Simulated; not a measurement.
# P3Sr, a composed functional: a self-consistent calculation at fixed positions

Program: an electronic-structure code (development build), plane waves with its own PAW datasets. The cell is a crystal's, with a point defect. It was generated, and needn't be a real material.

## Input

Lengths are in Å, energies in eV and positions fractional. Keys for the starting density, mixing and convergence are left out.

```yaml
crystal:
  lattice:
    - [-0.033469, 4.269198, 0.076884]
    - [4.385905, -0.033469, -0.067504]
    - [2.256231, 2.026733, -5.172459]
  atoms:
    - { symbol: P, position: [0.672821, 0.222741, 0.504657] }
    - { symbol: P, position: [0.227461, 0.750738, 0.500788] }
    - { symbol: P, position: [0.415962, 0.392803, 0.220021] }
    - { symbol: Sr, position: [0.004147, 0.001656, 0.97731] }
kpoints:
  mp_grid: { grid: [3, 3, 2], shift: [0, 0, 0] }
magnetization:
  spin_polarized: false
scf:
  occupations: { method: fermi_dirac }
hamiltonian:
  pseudopotentials: { kind: paw }
  xc: { exchange: pbesol, correlation: pbesol, exx: { coeff: 0.107 } }
basis:
  ecutwfc: 420
```

## Result

The hybrid ran on the mesh above. Its free energy and density were then corrected to a 5×5×4 mesh, by adding the change that a PBEsol run showed between the two meshes.

- Free energy: -5726.4183 eV per cell, -1431.6046 eV per atom (its zero depends on the PAW datasets)
- Valence electrons: 25
- k-points at the start of the run: 10
- Spin: not polarised

Electrons near each atom are the smooth valence density's integral over a sphere (radii in Å: P 1.39, Sr 1.40). The spheres may overlap, only waves up to 11 Å⁻¹ are summed, and the values aren't ionic charges.

| Atom | Electrons |
|---|---|
| P 1 | 4.33 |
| P 2 | 4.12 |
| P 3 | 4.42 |
| Sr 4 | 7.99 |

Long-wave Fourier components of the smooth valence density, as its integral over the cell times exp(-iG·r), in electrons:

| h k l | d, Å | Re | Im |
|---|---|---|---|
| 0 0 1 | 5.173 | 0.68 | -2.32 |
| 0 1 1 | 4.081 | 3.52 | 2.58 |
| 1 0 0 | 3.994 | 2.70 | -1.78 |
| 0 1 0 | 3.993 | 4.37 | -1.68 |
| 1 0 1 | 3.896 | 4.94 | 2.87 |
| 1 -1 0 | 3.080 | 3.05 | -1.22 |
| 1 1 1 | 3.035 | 3.24 | -1.14 |
| 0 1 2 | 2.752 | 4.82 | 2.29 |
| 1 0 -1 | 2.729 | 4.93 | -1.77 |
| 1 -1 -1 | 2.703 | 6.86 | 1.15 |
| 0 1 -1 | 2.671 | 4.24 | -1.72 |
| 1 0 2 | 2.637 | 4.19 | 2.02 |
| 1 1 0 | 2.623 | 6.40 | 1.80 |
| 1 1 2 | 2.614 | 5.90 | 0.62 |

This state isn't known to be the ground state.
